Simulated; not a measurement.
# Ni2Mn4O8, LDA: a self-consistent calculation at fixed positions

Program: an electronic-structure code (development build), plane waves with its own PAW datasets. The cell is a known structure type with other elements put in, at an estimated volume. It was generated, and needn't be a real material.

## Input

Lengths are in Å, energies in eV and positions fractional. Keys for the starting density, mixing and convergence are left out.

```yaml
crystal:
  lattice:
    - [0.0, 4.16278679, 4.16278679]
    - [4.16278679, 0.0, 4.16278679]
    - [4.16278679, 4.16278679, 0.0]
  atoms:
    - { symbol: Ni, position: [0.125, 0.125, 0.125] }
    - { symbol: Ni, position: [0.875, 0.875, 0.875] }
    - { symbol: Mn, position: [0.5, 0.5, 0.5] }
    - { symbol: Mn, position: [0.0, 0.5, 0.5] }
    - { symbol: Mn, position: [0.5, 0.5, 0.0] }
    - { symbol: Mn, position: [0.5, 0.0, 0.5] }
    - { symbol: O, position: [0.2606, 0.2606, 0.2606] }
    - { symbol: O, position: [0.2818, 0.7394, 0.7394] }
    - { symbol: O, position: [0.2606, 0.2606, 0.7182] }
    - { symbol: O, position: [0.7394, 0.2818, 0.7394] }
    - { symbol: O, position: [0.7182, 0.2606, 0.2606] }
    - { symbol: O, position: [0.7394, 0.7394, 0.7394] }
    - { symbol: O, position: [0.2606, 0.7182, 0.2606] }
    - { symbol: O, position: [0.7394, 0.7394, 0.2818] }
kpoints:
  mp_grid: { grid: [4, 4, 4], shift: [0.0, 0.0, 0.0] }
magnetization:
  spin_polarized: false
scf:
  occupations: { method: fermi_dirac, width: 0.1129 }
  lower_state_search: "off"
hamiltonian:
  pseudopotentials: { kind: paw }
  xc: lda
basis:
  ecutwfc: 420
```

## Result

- Free energy: -31349.7174 eV per cell, -2239.2655 eV per atom (its zero depends on the PAW datasets)
- Energy extrapolated to zero smearing: -31349.1885 eV per cell
- Valence electrons: 144
- k-points at the start of the run: 8
- Spin: not polarised

Electrons near each atom are the smooth valence density's integral over a sphere (radii in Å: Ni 1.38, Mn 1.40, O 0.95). The spheres may overlap, only waves up to 11 Å⁻¹ are summed, and the values aren't ionic charges.

| Atom | Electrons |
|---|---|
| Ni 1 | 17.84 |
| Ni 2 | 17.84 |
| Mn 3 | 15.19 |
| Mn 4 | 15.19 |
| Mn 5 | 15.19 |
| Mn 6 | 15.19 |
| O 7 | 5.63 |
| O 8 | 5.63 |
| O 9 | 5.63 |
| O 10 | 5.63 |
| O 11 | 5.63 |
| O 12 | 5.63 |
| O 13 | 5.63 |
| O 14 | 5.63 |

Long-wave Fourier components of the smooth valence density, as its integral over the cell times exp(-iG·r), in electrons:

| h k l | d, Å | Re | Im |
|---|---|---|---|
| 0 0 1 | 4.807 | -7.14 | 0.00 |
| 0 1 0 | 4.807 | -7.14 | 0.00 |
| 1 0 0 | 4.807 | -7.14 | 0.00 |
| 1 1 1 | 4.807 | 7.14 | 0.00 |
| 0 1 -1 | 2.943 | 27.4 | 0.00 |
| 1 0 -1 | 2.943 | 27.4 | 0.00 |
| 1 1 2 | 2.943 | -27.4 | 0.00 |
| 1 2 1 | 2.943 | -27.4 | 0.00 |
| 1 -1 0 | 2.943 | 27.4 | 0.00 |
| 2 1 1 | 2.943 | -27.4 | 0.00 |
| 1 1 -1 | 2.510 | 34.6 | 0.00 |
| 1 2 0 | 2.510 | -34.6 | 0.00 |
| 2 1 0 | 2.510 | -34.6 | 0.00 |
| 2 2 1 | 2.510 | -34.6 | 0.00 |

This state isn't known to be the ground state.
